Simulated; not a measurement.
# FSe2, r2SCAN: a self-consistent calculation at fixed positions

Program: an electronic-structure code (development build), plane waves with its own PAW datasets. The cell is a known structure type with other elements put in, at an estimated volume. It was generated, and needn't be a real material.

## Input

Lengths are in Å, energies in eV and positions fractional. Keys for the starting density, mixing and convergence are left out.

```yaml
crystal:
  lattice:
    - [3.334824, 0.0, 0.0]
    - [-1.667412, 2.888045, 0.0]
    - [-1.667412, 0.962682, 6.083232]
  atoms:
    - { symbol: F, position: [0.3333, 0.6667, 0.0] }
    - { symbol: Se, position: [0.5763, 0.4237, 0.729] }
    - { symbol: Se, position: [0.7547, 0.2453, 0.264] }
kpoints:
  mp_grid: { grid: [6, 6, 3], shift: [0.5, 0.5, 0.0] }
magnetization:
  spin_polarized: false
scf:
  occupations: { method: fermi_dirac, width: 0.047 }
  lower_state_search: "off"
hamiltonian:
  pseudopotentials: { kind: paw }
  xc: r2scan
basis:
  ecutwfc: 500
```

## Result

- Free energy: -11761.2798 eV per cell, -3920.4266 eV per atom (its zero depends on the PAW datasets)
- Energy extrapolated to zero smearing: -11761.2682 eV per cell
- Valence electrons: 39
- k-points at the start of the run: 33
- Spin: not polarised

Electrons near each atom are the smooth valence density's integral over a sphere (radii in Å: F 0.96, Se 1.40). The spheres may overlap, only waves up to 11 Å⁻¹ are summed, and the values aren't ionic charges.

| Atom | Electrons |
|---|---|
| F 1 | 6.61 |
| Se 2 | 14.43 |
| Se 3 | 14.43 |

Long-wave Fourier components of the smooth valence density, as its integral over the cell times exp(-iG·r), in electrons:

| h k l | d, Å | Re | Im |
|---|---|---|---|
| 0 0 1 | 6.083 | 3.44 | -0.06 |
| 0 0 2 | 3.042 | -15.6 | -0.93 |
| 0 1 0 | 2.853 | -11.5 | -10.5 |
| 1 0 0 | 2.853 | -11.5 | 10.5 |
| 1 -1 -1 | 2.853 | -11.5 | -10.5 |
| 0 1 1 | 2.753 | -6.86 | -3.21 |
| 1 0 -1 | 2.753 | -6.86 | 3.21 |
| 1 -1 0 | 2.753 | -6.86 | -3.19 |
| 0 1 -1 | 2.440 | 3.65 | 13.9 |
| 1 0 1 | 2.440 | 3.65 | -13.9 |
| 1 -1 -2 | 2.440 | 3.64 | 13.9 |
| 0 1 2 | 2.265 | 5.43 | 18.4 |
| 1 0 -2 | 2.265 | 5.43 | -18.4 |
| 1 -1 1 | 2.265 | 5.41 | 18.4 |

This state isn't known to be the ground state.
